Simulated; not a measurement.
# Mg2K2As2, r2SCAN: a self-consistent calculation at fixed positions

Program: an electronic-structure code (development build), plane waves with its own PAW datasets. The cell is a known structure type with other elements put in, then strained and with its atoms displaced. It was generated, and needn't be a real material.

## Input

Lengths are in Å, energies in eV and positions fractional. Keys for the starting density, mixing and convergence are left out.

```yaml
crystal:
  lattice:
    - [4.841633, 0.014294, -0.023058]
    - [0.014294, 4.843822, 0.023639]
    - [-0.03722, 0.038158, 7.824081]
  atoms:
    - { symbol: Mg, position: [0.962873, 0.066864, 0.97052] }
    - { symbol: Mg, position: [0.517678, 0.504555, 0.988609] }
    - { symbol: K, position: [0.497845, 0.929183, 0.645836] }
    - { symbol: K, position: [0.937184, 0.491568, 0.294508] }
    - { symbol: As, position: [0.527101, 0.922035, 0.242411] }
    - { symbol: As, position: [0.046607, 0.494675, 0.790724] }
kpoints:
  mp_grid: { grid: [4, 4, 3], shift: [0.0, 0.0, 0.5] }
magnetization:
  spin_polarized: false
scf:
  occupations: { method: gaussian, width: 0.0163 }
  lower_state_search: "off"
hamiltonian:
  pseudopotentials: { kind: paw }
  xc: r2scan
basis:
  ecutwfc: 500
```

## Result

- Free energy: -16669.8954 eV per cell, -2778.3159 eV per atom (its zero depends on the PAW datasets)
- Energy extrapolated to zero smearing: -16669.8954 eV per cell
- Valence electrons: 68
- k-points at the start of the run: 26
- Spin: not polarised

Electrons near each atom are the smooth valence density's integral over a sphere (radii in Å: Mg 1.40, K 1.40, As 1.40). The spheres may overlap, only waves up to 11 Å⁻¹ are summed, and the values aren't ionic charges.

| Atom | Electrons |
|---|---|
| Mg 1 | 8.80 |
| Mg 2 | 8.77 |
| K 3 | 7.84 |
| K 4 | 7.89 |
| As 5 | 13.94 |
| As 6 | 14.05 |

Long-wave Fourier components of the smooth valence density, as the integral over the cell of the density times exp(-iG·r), in electrons:

| h k l | d, Å | Re | Im |
|---|---|---|---|
| 0 0 1 | 7.824 | 15.5 | 0.45 |
| 0 1 0 | 4.844 | -2.88 | 5.01 |
| 1 0 0 | 4.841 | -1.02 | 3.87 |
| 0 1 1 | 4.136 | -0.89 | -15.4 |
| 1 0 -1 | 4.135 | -3.16 | -12.1 |
| 0 1 -1 | 4.100 | -9.28 | 6.71 |
| 1 0 1 | 4.099 | 11.7 | 14.6 |
| 0 0 2 | 3.912 | -13.9 | 5.90 |
| 1 1 0 | 3.434 | -16.6 | -7.97 |
| 1 -1 0 | 3.414 | -16.1 | 14.6 |
| 1 1 1 | 3.145 | 9.35 | 2.95 |
| 1 -1 -1 | 3.145 | 15.2 | 2.89 |
| 1 1 -1 | 3.145 | 21.0 | -2.48 |
| 1 -1 1 | 3.114 | 13.0 | 5.14 |

This state isn't known to be the ground state.
